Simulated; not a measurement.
# O10Sr2CsTa3, r2SCAN: a self-consistent calculation at fixed positions

Program: an electronic-structure code (development build), plane waves with its own PAW datasets. The cell is strained, with displaced atoms. It was generated, and needn't be a real material.

## Input

Lengths are in Å, energies in eV and positions fractional. Keys for the starting density, mixing and convergence are left out.

```yaml
crystal:
  lattice:
    - [3.86466275, 0.00330785, -0.00218532]
    - [0.00330785, 3.86694637, -0.00024163]
    - [-0.00870759, -0.00096281, 15.42258764]
  atoms:
    - { symbol: O, position: [0.00264326, 0.46324645, 0.25925725] }
    - { symbol: O, position: [0.49366417, 0.01000699, 0.25843318] }
    - { symbol: O, position: [0.98391587, 0.48545479, 0.74574793] }
    - { symbol: O, position: [0.50553381, 0.00842267, 0.74238227] }
    - { symbol: Sr, position: [0.52837467, 0.50636718, 0.14014119] }
    - { symbol: Sr, position: [0.48756025, 0.50162159, 0.8585032] }
    - { symbol: O, position: [0.97547272, 0.97747133, 0.39402963] }
    - { symbol: O, position: [0.98284958, 0.00281688, 0.59931925] }
    - { symbol: Cs, position: [0.51235059, 0.50354339, 0.50368168] }
    - { symbol: Ta, position: [0.99467265, 0.00150558, 0.28722967] }
    - { symbol: Ta, position: [0.02387706, 0.00047375, 0.70919181] }
    - { symbol: O, position: [0.01959027, 0.01791166, 0.1282766] }
    - { symbol: O, position: [0.0144167, 0.02414798, 0.87715964] }
    - { symbol: O, position: [0.01199137, 0.48229434, 0.00620271] }
    - { symbol: O, position: [0.47142732, 0.00217644, 0.00020698] }
    - { symbol: Ta, position: [0.00316268, 0.0216103, 0.00707671] }
kpoints:
  mp_grid: { grid: [5, 5, 2], shift: [0.5, 0.5, 0.0] }
magnetization:
  spin_polarized: false
scf:
  occupations: { method: fermi_dirac }
  lower_state_search: "off"
hamiltonian:
  pseudopotentials: { kind: paw }
  xc: r2scan
basis:
  ecutwfc: 500
```

## Result

- Free energy: -48337.9257 eV per cell, -3021.1204 eV per atom (its zero depends on the PAW datasets)
- Energy extrapolated to zero smearing: -48337.9257 eV per cell
- Valence electrons: 128
- k-points at the start of the run: 26
- Spin: not polarised

Electrons near each atom are the smooth valence density's integral over a sphere (radii in Å: O 0.95, Sr 1.40, Cs 1.40, Ta 1.40). The spheres may overlap, only waves up to 11 Å⁻¹ are summed, and the values aren't ionic charges.

| Atom | Electrons |
|---|---|
| O 1 | 5.88 |
| O 2 | 5.85 |
| O 3 | 5.82 |
| O 4 | 5.83 |
| Sr 5 | 8.05 |
| Sr 6 | 8.04 |
| O 7 | 5.94 |
| O 8 | 5.87 |
| Cs 9 | 6.70 |
| Ta 10 | 12.70 |
| Ta 11 | 12.25 |
| O 12 | 5.83 |
| O 13 | 5.75 |
| O 14 | 5.95 |
| O 15 | 5.93 |
| Ta 16 | 12.68 |

Long-wave Fourier components of the smooth valence density, as the integral over the cell of the density times exp(-iG·r), in electrons:

| h k l | d, Å | Re | Im |
|---|---|---|---|
| 0 0 1 | 15.423 | 19.7 | -0.95 |
| 0 0 2 | 7.711 | -13.2 | -1.64 |
| 0 0 3 | 5.141 | 14.0 | -0.63 |
| 0 1 0 | 3.867 | 28.7 | -4.49 |
| 1 0 0 | 3.865 | 28.7 | -0.83 |
| 0 0 4 | 3.856 | 21.9 | -3.27 |
| 0 1 -1 | 3.751 | 0.08 | -2.21 |
| 0 1 1 | 3.751 | -0.18 | -3.72 |
| 1 0 -1 | 3.750 | -1.24 | -1.90 |
| 1 0 1 | 3.748 | 1.93 | -4.20 |
| 0 1 -2 | 3.457 | -4.38 | 1.34 |
| 1 0 -2 | 3.457 | -4.89 | 0.25 |
| 0 1 2 | 3.457 | -5.20 | 0.23 |
| 1 0 2 | 3.454 | -4.15 | -1.26 |

This state isn't known to be the ground state.
